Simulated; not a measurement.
# Os4Hf4, r2SCAN: a self-consistent calculation at fixed positions

Program: an electronic-structure code (development build), plane waves with its own PAW datasets. The cell is disordered. It was generated, and needn't be a real material.

## Input

Lengths are in Å, energies in eV and positions fractional. Keys for the starting density, mixing and convergence are left out.

```yaml
crystal:
  lattice:
    - [5.525208, 0.228059, -1.141214]
    - [0.73141, 4.742235, 0.485617]
    - [-0.158456, -0.993031, 5.181624]
  atoms:
    - { symbol: Os, position: [0.397187, 0.230918, 0.582503] }
    - { symbol: Os, position: [0.596319, 0.68083, 0.205783] }
    - { symbol: Os, position: [0.484404, 0.722322, 0.628544] }
    - { symbol: Os, position: [0.199563, 0.624929, 0.881012] }
    - { symbol: Hf, position: [0.918773, 0.339286, 0.522454] }
    - { symbol: Hf, position: [0.764205, 0.201254, 0.991368] }
    - { symbol: Hf, position: [0.049965, 0.783906, 0.311084] }
    - { symbol: Hf, position: [0.275784, 0.131243, 0.077506] }
kpoints:
  mp_grid: { grid: [4, 4, 4], shift: [0.0, 0.5, 0.0] }
magnetization:
  spin_polarized: false
scf:
  occupations: { method: fermi_dirac }
  lower_state_search: "off"
hamiltonian:
  pseudopotentials: { kind: paw }
  xc: r2scan
basis:
  ecutwfc: 500
```

## Result

- Free energy: -108518.6510 eV per cell, -13564.8314 eV per atom (its zero depends on the PAW datasets)
- Energy extrapolated to zero smearing: -108518.5344 eV per cell
- Valence electrons: 168
- k-points at the start of the run: 32
- Spin: not polarised

Electrons near each atom are the smooth valence density's integral over a sphere (radii in Å: Os 1.40, Hf 1.40). The spheres may overlap, only waves up to 11 Å⁻¹ are summed, and the values aren't ionic charges.

| Atom | Electrons |
|---|---|
| Os 1 | 15.39 |
| Os 2 | 15.34 |
| Os 3 | 15.36 |
| Os 4 | 15.42 |
| Hf 5 | 24.46 |
| Hf 6 | 24.35 |
| Hf 7 | 24.52 |
| Hf 8 | 24.51 |

Long-wave Fourier components of the smooth valence density, as its integral over the cell times exp(-iG·r), in electrons:

| h k l | d, Å | Re | Im |
|---|---|---|---|
| 1 0 0 | 5.425 | 8.99 | -10.2 |
| 0 0 1 | 5.123 | 4.37 | -14.6 |
| 0 1 0 | 4.748 | -0.62 | -13.5 |
| 1 0 -1 | 4.228 | -10.5 | 11.0 |
| 1 1 0 | 3.875 | 10.2 | -13.2 |
| 0 1 -1 | 3.579 | 3.46 | 0.89 |
| 1 1 -1 | 3.447 | 9.13 | 9.16 |
| 0 1 1 | 3.393 | 34.6 | -23.7 |
| 1 0 1 | 3.367 | -10.0 | -18.0 |
| 1 -1 0 | 3.332 | -18.3 | -6.26 |
| 1 -1 -1 | 2.930 | 25.7 | 14.1 |
| 1 1 1 | 2.826 | 8.50 | 12.3 |
| 2 0 0 | 2.712 | -3.38 | 9.23 |
| 1 -1 1 | 2.673 | -21.7 | -17.4 |

This state isn't known to be the ground state.
